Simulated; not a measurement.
# Mg4F8, r2SCAN: a self-consistent calculation at fixed positions

Program: an electronic-structure code (development build), plane waves with its own PAW datasets. The cell is a slab in vacuum. It was generated, and needn't be a real material.

## Input

Lengths are in Å, energies in eV and positions fractional. Keys for the starting density, mixing and convergence are left out.

```yaml
crystal:
  lattice:
    - [4.752831, 0.0, 0.0]
    - [-0.093964, -4.806474, 0.0]
    - [0.0, 0.0, 15.298366]
  atoms:
    - { symbol: Mg, position: [0.003584, 0.048866, 0.283442] }
    - { symbol: Mg, position: [0.511503, 0.536884, 0.299913] }
    - { symbol: Mg, position: [0.538183, 0.004175, 0.131751] }
    - { symbol: Mg, position: [0.003468, 0.514763, 0.135168] }
    - { symbol: F, position: [0.322445, 0.342709, 0.092359] }
    - { symbol: F, position: [0.144416, 0.843364, 0.18272] }
    - { symbol: F, position: [0.864917, 0.651552, 0.026871] }
    - { symbol: F, position: [0.634351, 0.142785, 0.249552] }
    - { symbol: F, position: [0.680081, 0.653666, 0.180654] }
    - { symbol: F, position: [0.834048, 0.200874, 0.093297] }
    - { symbol: F, position: [0.156891, 0.356889, 0.237869] }
    - { symbol: F, position: [0.340937, 0.903462, 0.026634] }
kpoints:
  mp_grid: { grid: [4, 4, 1], shift: [0.0, 0.5, 0.0] }
magnetization:
  spin_polarized: false
scf:
  occupations: { method: fermi_dirac }
  lower_state_search: "off"
hamiltonian:
  pseudopotentials: { kind: paw }
  xc: r2scan
basis:
  ecutwfc: 500
```

## Result

- Free energy: -14190.4975 eV per cell, -1182.5415 eV per atom (its zero depends on the PAW datasets)
- Energy extrapolated to zero smearing: -14190.3531 eV per cell
- Valence electrons: 96
- k-points at the start of the run: 8
- Spin: not polarised

Electrons near each atom are the smooth valence density's integral over a sphere (radii in Å: Mg 1.40, F 0.96). The spheres may overlap, only waves up to 11 Å⁻¹ are summed, and the values aren't ionic charges.

| Atom | Electrons |
|---|---|
| Mg 1 | 9.84 |
| Mg 2 | 8.89 |
| Mg 3 | 10.28 |
| Mg 4 | 11.24 |
| F 5 | 6.72 |
| F 6 | 6.82 |
| F 7 | 6.54 |
| F 8 | 6.80 |
| F 9 | 6.83 |
| F 10 | 6.81 |
| F 11 | 6.85 |
| F 12 | 6.53 |

Long-wave Fourier components of the smooth valence density, as its integral over the cell times exp(-iG·r), in electrons:

| h k l | d, Å | Re | Im |
|---|---|---|---|
| 0 0 1 | 15.298 | 40.1 | -69.6 |
| 0 0 2 | 7.649 | -21.7 | -37.6 |
| 0 0 3 | 5.099 | -7.05 | -0.68 |
| 0 1 0 | 4.806 | -0.30 | -2.11 |
| 1 0 0 | 4.752 | 2.03 | 1.63 |
| 0 1 1 | 4.585 | -4.63 | 3.97 |
| 0 1 -1 | 4.585 | 6.16 | 2.54 |
| 1 0 1 | 4.538 | 4.31 | -1.08 |
| 1 0 -1 | 4.538 | 1.05 | 1.65 |
| 0 1 2 | 4.070 | 0.24 | 7.37 |
| 0 1 -2 | 4.070 | 0.55 | 7.09 |
| 1 0 2 | 4.036 | 0.49 | -4.59 |
| 1 0 -2 | 4.036 | -1.49 | 2.61 |
| 0 0 4 | 3.825 | 3.61 | -12.0 |

This state isn't known to be the ground state.
